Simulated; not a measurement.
# Tl2F6LaMo, r2SCAN: a self-consistent calculation at fixed positions

Program: an electronic-structure code (development build), plane waves with its own PAW datasets. The cell is a known structure type with other elements put in, at an estimated volume. It was generated, and needn't be a real material.

## Input

Lengths are in Å, energies in eV and positions fractional. Keys for the starting density, mixing and convergence are left out.

```yaml
crystal:
  lattice:
    - [0.0, 4.4504212, 4.4504212]
    - [4.4504212, 0.0, 4.4504212]
    - [4.4504212, 4.4504212, 0.0]
  atoms:
    - { symbol: Tl, position: [0.25, 0.25, 0.25] }
    - { symbol: Tl, position: [0.75, 0.75, 0.75] }
    - { symbol: F, position: [0.765, 0.235, 0.235] }
    - { symbol: F, position: [0.235, 0.765, 0.235] }
    - { symbol: F, position: [0.235, 0.765, 0.765] }
    - { symbol: F, position: [0.765, 0.235, 0.765] }
    - { symbol: F, position: [0.235, 0.235, 0.765] }
    - { symbol: F, position: [0.765, 0.765, 0.235] }
    - { symbol: La, position: [0.5, 0.5, 0.5] }
    - { symbol: Mo, position: [0.0, 0.0, 0.0] }
kpoints:
  mp_grid: { grid: [4, 4, 4], shift: [0.0, 0.0, 0.0] }
magnetization:
  spin_polarized: false
scf:
  occupations: { method: fermi_dirac }
  lower_state_search: "off"
hamiltonian:
  pseudopotentials: { kind: paw }
  xc: r2scan
basis:
  ecutwfc: 500
```

## Result

- Free energy: -39013.6663 eV per cell, -3901.3666 eV per atom (its zero depends on the PAW datasets)
- Energy extrapolated to zero smearing: -39013.4578 eV per cell
- Valence electrons: 93
- k-points at the start of the run: 8
- Spin: not polarised

Electrons near each atom are the smooth valence density's integral over a sphere (radii in Å: Tl 1.40, F 0.96, La 1.40, Mo 1.40). The spheres may overlap, only waves up to 11 Å⁻¹ are summed, and the values aren't ionic charges.

| Atom | Electrons |
|---|---|
| Tl 1 | 11.16 |
| Tl 2 | 11.16 |
| F 3 | 6.75 |
| F 4 | 6.75 |
| F 5 | 6.75 |
| F 6 | 6.75 |
| F 7 | 6.75 |
| F 8 | 6.75 |
| La 9 | 8.20 |
| Mo 10 | 12.74 |

Long-wave Fourier components of the smooth valence density, as its integral over the cell times exp(-iG·r), in electrons:

| h k l | d, Å | Re | Im |
|---|---|---|---|
| 0 0 1 | 5.139 | 7.45 | 0.00 |
| 0 1 0 | 5.139 | 7.45 | 0.00 |
| 1 0 0 | 5.139 | 7.45 | 0.00 |
| 1 1 1 | 5.139 | 7.45 | 0.00 |
| 0 1 1 | 4.450 | 10.8 | 0.00 |
| 1 0 1 | 4.450 | 10.8 | 0.00 |
| 1 1 0 | 4.450 | 10.8 | 0.00 |
| 1 2 1 | 3.147 | 16.1 | 0.00 |
| 2 1 1 | 3.147 | 16.1 | 0.00 |
| 0 1 -1 | 3.147 | 16.1 | 0.00 |
| 1 0 -1 | 3.147 | 16.1 | 0.00 |
| 1 1 2 | 3.147 | 16.1 | 0.00 |
| 1 -1 0 | 3.147 | 16.1 | 0.00 |
| 0 1 2 | 2.684 | 2.60 | 0.00 |

This state isn't known to be the ground state.
